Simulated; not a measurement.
# Cu2S2Fe2O2, PBE +U: a self-consistent calculation at fixed positions

Program: an electronic-structure code (development build), plane waves with its own PAW datasets. The cell is strained, with displaced atoms. It was generated, and needn't be a real material.

## Input

Lengths are in Å, energies in eV and positions fractional. Keys for the starting density, mixing and convergence are left out.

```yaml
crystal:
  lattice:
    - [3.683128, -0.068646, -0.001304]
    - [-0.068646, 3.879702, 0.021927]
    - [-0.00295, 0.049599, 8.49531]
  atoms:
    - { symbol: Cu, position: [0.750401, 0.260119, 0.500265] }
    - { symbol: Cu, position: [0.253145, 0.735012, 0.501411] }
    - { symbol: S, position: [0.235226, 0.256638, 0.349794] }
    - { symbol: S, position: [0.749448, 0.757209, 0.655551] }
    - { symbol: Fe, position: [0.252687, 0.743037, 0.996408] }
    - { symbol: Fe, position: [0.764333, 0.253562, 0.994023] }
    - { symbol: O, position: [0.2514, 0.257595, 0.931922] }
    - { symbol: O, position: [0.759716, 0.756162, 0.072973] }
kpoints:
  mp_grid: { grid: [5, 5, 2], shift: [0.5, 0.5, 0.5] }
magnetization:
  spin_polarized: true
scf:
  occupations: { method: cold, width: 0.0686 }
hamiltonian:
  pseudopotentials: { kind: paw }
  xc: pbe
  hubbard:
    projectors: atomic
    sites:
      - { species: Cu, l: d, u_eff: 2.85 }
      - { species: Fe, l: d, u_eff: 6.68 }
basis:
  ecutwfc: 420
```

## Result

- Free energy: -25142.8984 eV per cell, -3142.8623 eV per atom (its zero depends on the PAW datasets)
- Energy extrapolated to zero smearing: -25142.8995 eV per cell
- Valence electrons: 94
- k-points at the start of the run: 25
- Spin: collinear
- Total spin moment of the cell: about -0.4 μB

Electrons near each atom are the smooth valence density's integral over a sphere (radii in Å: Cu 1.40, S 1.32, Fe 1.40, O 0.95). The spheres may overlap, only waves up to 11 Å⁻¹ are summed, and the values aren't ionic charges. The spin moments are the program's own, from other spheres that don't overlap.

| Atom | Electrons | Spin moment, μB |
|---|---|---|
| Cu 1 | 18.96 | -0.04 |
| Cu 2 | 18.94 | -0.05 |
| S 3 | 5.38 | -0.06 |
| S 4 | 5.35 | -0.06 |
| Fe 5 | 15.84 | -3.28 |
| Fe 6 | 15.88 | 3.19 |
| O 7 | 5.80 | -0.02 |
| O 8 | 5.75 | -0.02 |

Long-wave Fourier components of the smooth valence density, as its integral over the cell times exp(-iG·r), in electrons:

| h k l | d, Å | Re | Im |
|---|---|---|---|
| 0 0 1 | 8.495 | -1.96 | 1.03 |
| 0 0 2 | 4.247 | 62.7 | 1.10 |
| 0 1 0 | 3.878 | -3.41 | -0.04 |
| 1 0 0 | 3.681 | 1.22 | -0.03 |
| 0 1 1 | 3.543 | 0.58 | 0.09 |
| 0 1 -1 | 3.512 | 2.56 | 0.05 |
| 1 0 -1 | 3.378 | 2.12 | 0.31 |
| 1 0 1 | 3.377 | 0.30 | -0.40 |
| 0 1 2 | 2.880 | 8.84 | -0.88 |
| 0 1 -2 | 2.848 | -14.7 | 0.11 |
| 0 0 3 | 2.832 | -0.16 | 2.08 |
| 1 0 -2 | 2.782 | -9.68 | -0.44 |
| 1 0 2 | 2.781 | 10.9 | -0.37 |
| 1 -1 0 | 2.720 | -36.3 | 2.59 |

This state isn't known to be the ground state.
